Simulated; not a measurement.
# Sb4Ba2, PBE0: a self-consistent calculation at fixed positions

Program: an electronic-structure code (development build), plane waves with its own PAW datasets. The cell is a crystal's, with a point defect. It was generated, and needn't be a real material.

## Input

Lengths are in Å, energies in eV and positions fractional. Keys for the starting density, mixing and convergence are left out.

```yaml
crystal:
  lattice:
    - [5.165212, -0.190234, 0.043809]
    - [-0.160099, 4.515107, 0.088545]
    - [-1.806736, 0.257214, 9.219783]
  atoms:
    - { symbol: Sb, position: [0.440296, 0.289103, 0.296747] }
    - { symbol: Ba, position: [0.554587, 0.770749, 0.69294] }
    - { symbol: Ba, position: [0.880783, 0.229105, 0.033446] }
    - { symbol: Sb, position: [0.191325, 0.706504, 0.961852] }
    - { symbol: Sb, position: [0.03882, 0.244573, 0.585147] }
    - { symbol: Sb, position: [0.9764, 0.706327, 0.424266] }
kpoints:
  mp_grid: { grid: [2, 3, 1], shift: [0, 0, 0] }
magnetization:
  spin_polarized: false
scf:
  occupations: { method: fermi_dirac }
hamiltonian:
  pseudopotentials: { kind: paw }
  xc: pbe0
basis:
  ecutwfc: 420
```

## Result

The hybrid ran on the mesh above. Its free energy and density were then corrected to a 4×4×2 mesh, by adding the change that a PBE run showed between the two meshes.

- Free energy: -37858.4144 eV per cell, -6309.7357 eV per atom (its zero depends on the PAW datasets)
- Valence electrons: 80
- k-points at the start of the run: 4
- Spin: not polarised

Electrons near each atom are the smooth valence density's integral over a sphere (radii in Å: Sb 1.40, Ba 1.40). The spheres may overlap, only waves up to 11 Å⁻¹ are summed, and the values aren't ionic charges.

| Atom | Electrons |
|---|---|
| Sb 1 | 12.86 |
| Ba 2 | 7.37 |
| Ba 3 | 7.50 |
| Sb 4 | 13.25 |
| Sb 5 | 13.25 |
| Sb 6 | 13.15 |

Long-wave Fourier components of the smooth valence density, as the integral over the cell of the density times exp(-iG·r), in electrons:

| h k l | d, Å | Re | Im |
|---|---|---|---|
| 0 0 1 | 9.229 | -9.38 | -3.05 |
| 1 0 0 | 5.070 | 15.7 | -10.5 |
| 1 0 -1 | 4.829 | -6.22 | -11.1 |
| 0 0 2 | 4.614 | 14.2 | 4.67 |
| 0 1 0 | 4.503 | -7.14 | -0.45 |
| 1 0 1 | 4.138 | -6.53 | 0.50 |
| 0 1 1 | 4.114 | -7.67 | 10.5 |
| 0 1 -1 | 3.983 | 8.63 | 2.80 |
| 1 0 -2 | 3.771 | 23.2 | -1.51 |
| 1 -1 0 | 3.478 | -4.34 | -1.47 |
| 1 -1 -1 | 3.437 | 4.73 | 8.19 |
| 0 1 2 | 3.291 | -15.7 | 4.58 |
| 1 1 0 | 3.266 | 1.62 | 8.50 |
| 1 1 -1 | 3.167 | -2.67 | 0.51 |

This state isn't known to be the ground state.
